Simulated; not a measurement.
# Rh2O4, r2SCAN with spin-orbit coupling: a self-consistent calculation at fixed positions

Program: an electronic-structure code (development build), plane waves with its own PAW datasets. The cell is a known structure type with other elements put in, at an estimated volume. It was generated, and needn't be a real material.

## Input

Lengths are in Å, energies in eV and positions fractional. Keys for the starting density, mixing and convergence are left out.

```yaml
crystal:
  lattice:
    - [4.459283, 0.0, 0.0]
    - [0.0, 4.459283, 0.0]
    - [0.0, 0.0, 3.126477]
  atoms:
    - { symbol: Rh, position: [0.0, 0.0, 0.0], spin: 1, spin_axis: [1.0, 0.0, 0.0] }
    - { symbol: Rh, position: [0.5, 0.5, 0.5], spin: 1, spin_axis: [1.0, 0.0, 0.0] }
    - { symbol: O, position: [0.3077, 0.3077, 0.0] }
    - { symbol: O, position: [0.1923, 0.8077, 0.5] }
    - { symbol: O, position: [0.6923, 0.6923, 0.0] }
    - { symbol: O, position: [0.8077, 0.1923, 0.5] }
kpoints:
  mp_grid: { grid: [4, 4, 6], shift: [0.0, 0.0, 0.5] }
magnetization:
  noncollinear: true
  spin_orbit: true
scf:
  occupations: { method: fermi_dirac, width: 0.0239 }
hamiltonian:
  pseudopotentials: { kind: paw_fr }
  xc: r2scan
basis:
  ecutwfc: 500
```

## Result

- Free energy: -15086.3709 eV per cell, -2514.3952 eV per atom (its zero depends on the PAW datasets)
- Energy extrapolated to zero smearing: -15086.3679 eV per cell
- Valence electrons: 58
- k-points at the start of the run: 27
- Spin: spinor wavefunctions
- Total spin moment of the cell: about (0.3, 0.0, 0.0) μB

Electrons near each atom are the smooth valence density's integral over a sphere (radii in Å: Rh 1.40, O 0.95). The spheres may overlap, only waves up to 11 Å⁻¹ are summed, and the values aren't ionic charges. The spin moments are the program's own, under a smooth weight round each atom that overlaps its neighbours', so an atom can show some of a neighbour's spin and they needn't add up to the total.

| Atom | Electrons | Spin moment (x, y, z), μB |
|---|---|---|
| Rh 1 | 16.96 | 0.09, 0.00, 0.00 |
| Rh 2 | 16.96 | 0.09, 0.00, 0.00 |
| O 3 | 5.74 | 0.05, 0.00, 0.00 |
| O 4 | 5.74 | 0.05, 0.00, 0.00 |
| O 5 | 5.74 | 0.05, 0.00, 0.00 |
| O 6 | 5.74 | 0.05, 0.00, 0.00 |

Long-wave Fourier components of the smooth valence density, as its integral over the cell times exp(-iG·r), in electrons:

| h k l | d, Å | Re | Im |
|---|---|---|---|
| 1 1 0 | 3.153 | 24.0 | 0.00 |
| 1 -1 0 | 3.153 | 24.0 | 0.00 |
| 0 1 1 | 2.560 | 12.6 | 0.00 |
| 0 1 -1 | 2.560 | 12.6 | 0.00 |
| 1 0 1 | 2.560 | 12.6 | 0.00 |
| 1 0 -1 | 2.560 | 12.6 | 0.00 |
| 0 2 0 | 2.230 | 5.31 | 0.00 |
| 2 0 0 | 2.230 | 5.31 | 0.00 |
| 1 1 1 | 2.220 | -11.9 | 0.00 |
| 1 1 -1 | 2.220 | -11.9 | 0.00 |
| 1 -1 1 | 2.220 | 11.9 | 0.00 |
| 1 -1 -1 | 2.220 | 11.9 | 0.00 |
| 1 2 0 | 1.994 | 7.47 | 0.00 |
| 1 -2 0 | 1.994 | -7.47 | 0.00 |

This state isn't known to be the ground state.
